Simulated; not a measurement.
# DyAu, r2SCAN: a self-consistent calculation at fixed positions

Program: an electronic-structure code (development build), plane waves with its own PAW datasets. The cell matches entry 1510119 of the Crystallography Open Database, at 0.985 times its volume per atom.

## Input

Lengths are in Å, energies in eV and positions fractional. Keys for the starting density, mixing and convergence are left out.

```yaml
crystal:
  lattice:
    - [3.537472, 0.0, 0.0]
    - [0.0, 3.537472, 0.0]
    - [0.0, 0.0, 3.537472]
  atoms:
    - { symbol: Dy, position: [0.5, 0.5, 0.5] }
    - { symbol: Au, position: [0.0, 0.0, 0.0] }
kpoints:
  mp_grid: { grid: [5, 5, 5], shift: [0.0, 0.0, 0.0] }
magnetization:
  spin_polarized: false
scf:
  occupations: { method: tetrahedron }
hamiltonian:
  pseudopotentials: { kind: paw }
  xc: r2scan
basis:
  ecutwfc: 500
```

## Result

- Free energy: -23778.6589 eV per cell, -11889.3294 eV per atom (its zero depends on the PAW datasets)
- Valence electrons: 39
- k-points at the start of the run: 63 (the crystal's symmetry wasn't imposed)
- Spin: not polarised

Electrons near each atom are the smooth valence density's integral over a sphere (radii in Å: Dy 1.40, Au 1.40). The spheres may overlap, only waves up to 11 Å⁻¹ are summed, and the values aren't ionic charges.

| Atom | Electrons |
|---|---|
| Dy 1 | 17.89 |
| Au 2 | 18.00 |

Long-wave Fourier components of the smooth valence density, as its integral over the cell times exp(-iG·r), in electrons:

| h k l | d, Å | Re | Im |
|---|---|---|---|
| 0 0 1 | 3.538 | -0.64 | 0.00 |
| 0 1 0 | 3.538 | -0.64 | 0.00 |
| 1 0 0 | 3.538 | -0.64 | 0.00 |
| 0 1 1 | 2.501 | 20.6 | 0.00 |
| 0 1 -1 | 2.501 | 20.6 | 0.00 |
| 1 0 1 | 2.501 | 20.6 | 0.00 |
| 1 0 -1 | 2.501 | 20.6 | 0.00 |
| 1 1 0 | 2.501 | 20.6 | 0.00 |
| 1 -1 0 | 2.501 | 20.6 | 0.00 |
| 1 1 1 | 2.042 | -1.74 | 0.00 |
| 1 1 -1 | 2.042 | -1.74 | 0.00 |
| 1 -1 1 | 2.042 | -1.74 | 0.00 |
| 1 -1 -1 | 2.042 | -1.74 | 0.00 |
| 0 0 2 | 1.769 | 12.9 | 0.00 |

This state isn't known to be the ground state.
